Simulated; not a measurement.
# CuKPb2O2, r2SCAN: a self-consistent calculation at fixed positions

Program: an electronic-structure code (development build), plane waves with its own PAW datasets. The cell is a known structure type with other elements put in, then strained and with its atoms displaced. It was generated, and needn't be a real material.

## Input

Lengths are in Å, energies in eV and positions fractional. Keys for the starting density, mixing and convergence are left out.

```yaml
crystal:
  lattice:
    - [-0.135114, 4.531505, 0.063786]
    - [4.689269, -0.135114, 0.071889]
    - [2.186605, 2.117922, -5.839124]
  atoms:
    - { symbol: Cu, position: [0.972242, 0.963681, 0.993235] }
    - { symbol: K, position: [0.613955, 0.600801, 0.818833] }
    - { symbol: Pb, position: [0.268043, 0.820237, 0.466849] }
    - { symbol: Pb, position: [0.75805, 0.246236, 0.473769] }
    - { symbol: O, position: [0.861913, 0.789685, 0.333757] }
    - { symbol: O, position: [0.152727, 0.171701, 0.659222] }
kpoints:
  mp_grid: { grid: [4, 4, 3], shift: [0.5, 0.5, 0.0] }
magnetization:
  spin_polarized: false
scf:
  occupations: { method: fermi_dirac }
  lower_state_search: "off"
hamiltonian:
  pseudopotentials: { kind: paw }
  xc: r2scan
total_charge: 1
basis:
  ecutwfc: 500
```

## Result

- Free energy: -33158.0436 eV per cell, -5526.3406 eV per atom (its zero depends on the PAW datasets)
- Energy extrapolated to zero smearing: -33158.0004 eV per cell
- Valence electrons: 67
- k-points at the start of the run: 24
- Spin: not polarised

Electrons near each atom are the smooth valence density's integral over a sphere (radii in Å: Cu 1.40, K 1.40, Pb 1.40, O 0.95). The spheres may overlap, only waves up to 11 Å⁻¹ are summed, and the values aren't ionic charges.

| Atom | Electrons |
|---|---|
| Cu 1 | 18.35 |
| K 2 | 7.87 |
| Pb 3 | 11.97 |
| Pb 4 | 11.92 |
| O 5 | 5.60 |
| O 6 | 5.55 |

Long-wave Fourier components of the smooth valence density, as its integral over the cell times exp(-iG·r), in electrons:

| h k l | d, Å | Re | Im |
|---|---|---|---|
| 0 0 1 | 5.903 | -7.92 | 3.10 |
| 0 1 0 | 4.400 | 19.3 | 7.13 |
| 0 1 1 | 4.305 | 12.4 | 2.26 |
| 1 0 0 | 4.266 | 17.1 | 6.82 |
| 1 0 1 | 4.184 | 14.2 | 0.89 |
| 1 -1 0 | 3.354 | 13.6 | -4.80 |
| 1 1 1 | 3.161 | 12.7 | 7.77 |
| 0 1 -1 | 3.061 | 3.00 | 8.30 |
| 1 0 -1 | 3.013 | 7.73 | 7.15 |
| 0 1 2 | 2.966 | 8.14 | -1.46 |
| 0 0 2 | 2.951 | 20.8 | 10.1 |
| 1 0 2 | 2.928 | 5.25 | -1.15 |
| 1 -1 1 | 2.918 | 23.8 | 9.35 |
| 1 -1 -1 | 2.914 | 28.0 | -6.46 |

This state isn't known to be the ground state.
